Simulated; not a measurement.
# O8Se4, r2SCAN: a self-consistent calculation at fixed positions

Program: an electronic-structure code (development build), plane waves with its own PAW datasets. The cell is a slab in vacuum. It was generated, and needn't be a real material.

## Input

Lengths are in Å, energies in eV and positions fractional. Keys for the starting density, mixing and convergence are left out.

```yaml
crystal:
  lattice:
    - [7.228087, 0.0, 0.0]
    - [-0.001516, 4.89559, 0.0]
    - [0.0, 0.0, 20.22766084]
  atoms:
    - { symbol: O, position: [0.838871, 0.30454, 0.42138442] }
    - { symbol: O, position: [0.35371, 0.783386, 0.57042364] }
    - { symbol: O, position: [0.844485, 0.740608, 0.42920077] }
    - { symbol: O, position: [0.32854, 0.216749, 0.57524846] }
    - { symbol: O, position: [0.967886, 0.501372, 0.52895365] }
    - { symbol: O, position: [0.479526, 0.528587, 0.47194469] }
    - { symbol: O, position: [0.68639, 0.981326, 0.5523207] }
    - { symbol: O, position: [0.153673, 0.982992, 0.44951918] }
    - { symbol: Se, position: [0.980459, 0.485756, 0.44852566] }
    - { symbol: Se, position: [0.519819, 0.525842, 0.54319089] }
    - { symbol: Se, position: [0.355755, 0.012518, 0.42021666] }
    - { symbol: Se, position: [0.87931, 0.99973, 0.57978334] }
kpoints:
  mp_grid: { grid: [3, 4, 1], shift: [0.5, 0.0, 0.0] }
magnetization:
  spin_polarized: false
scf:
  occupations: { method: fermi_dirac }
  lower_state_search: "off"
hamiltonian:
  pseudopotentials: { kind: paw }
  xc: r2scan
efield:
  axis: 3
  dipole_correction: true
basis:
  ecutwfc: 500
```

## Result

- Free energy: -26434.3548 eV per cell, -2202.8629 eV per atom (its zero depends on the PAW datasets)
- Energy extrapolated to zero smearing: -26434.1698 eV per cell
- Valence electrons: 112
- k-points at the start of the run: 7
- Spin: not polarised

Electrons near each atom are the smooth valence density's integral over a sphere (radii in Å: O 0.95, Se 1.40). The spheres may overlap, only waves up to 11 Å⁻¹ are summed, and the values aren't ionic charges.

| Atom | Electrons |
|---|---|
| O 1 | 6.03 |
| O 2 | 5.47 |
| O 3 | 5.70 |
| O 4 | 5.28 |
| O 5 | 5.75 |
| O 6 | 6.02 |
| O 7 | 5.89 |
| O 8 | 5.71 |
| Se 9 | 18.45 |
| Se 10 | 16.75 |
| Se 11 | 15.58 |
| Se 12 | 15.94 |

Long-wave Fourier components of the smooth valence density, as its integral over the cell times exp(-iG·r), in electrons:

| h k l | d, Å | Re | Im |
|---|---|---|---|
| 0 0 1 | 20.228 | -102 | -0.82 |
| 0 0 2 | 10.114 | 76.1 | 1.33 |
| 1 0 0 | 7.228 | 2.64 | 3.08 |
| 1 0 1 | 6.807 | -6.87 | -7.40 |
| 1 0 -1 | 6.807 | 2.62 | 1.44 |
| 0 0 3 | 6.743 | -40.2 | -1.35 |
| 1 0 2 | 5.881 | 9.08 | 11.5 |
| 1 0 -2 | 5.881 | -7.61 | -6.13 |
| 0 0 4 | 5.057 | 3.65 | 0.81 |
| 1 0 3 | 4.930 | -8.95 | -15.0 |
| 1 0 -3 | 4.930 | 11.2 | 10.8 |
| 0 1 0 | 4.896 | 0.19 | 2.46 |
| 0 1 1 | 4.758 | 1.01 | 0.04 |
| 0 1 -1 | 4.758 | 3.49 | -5.29 |

This state isn't known to be the ground state.
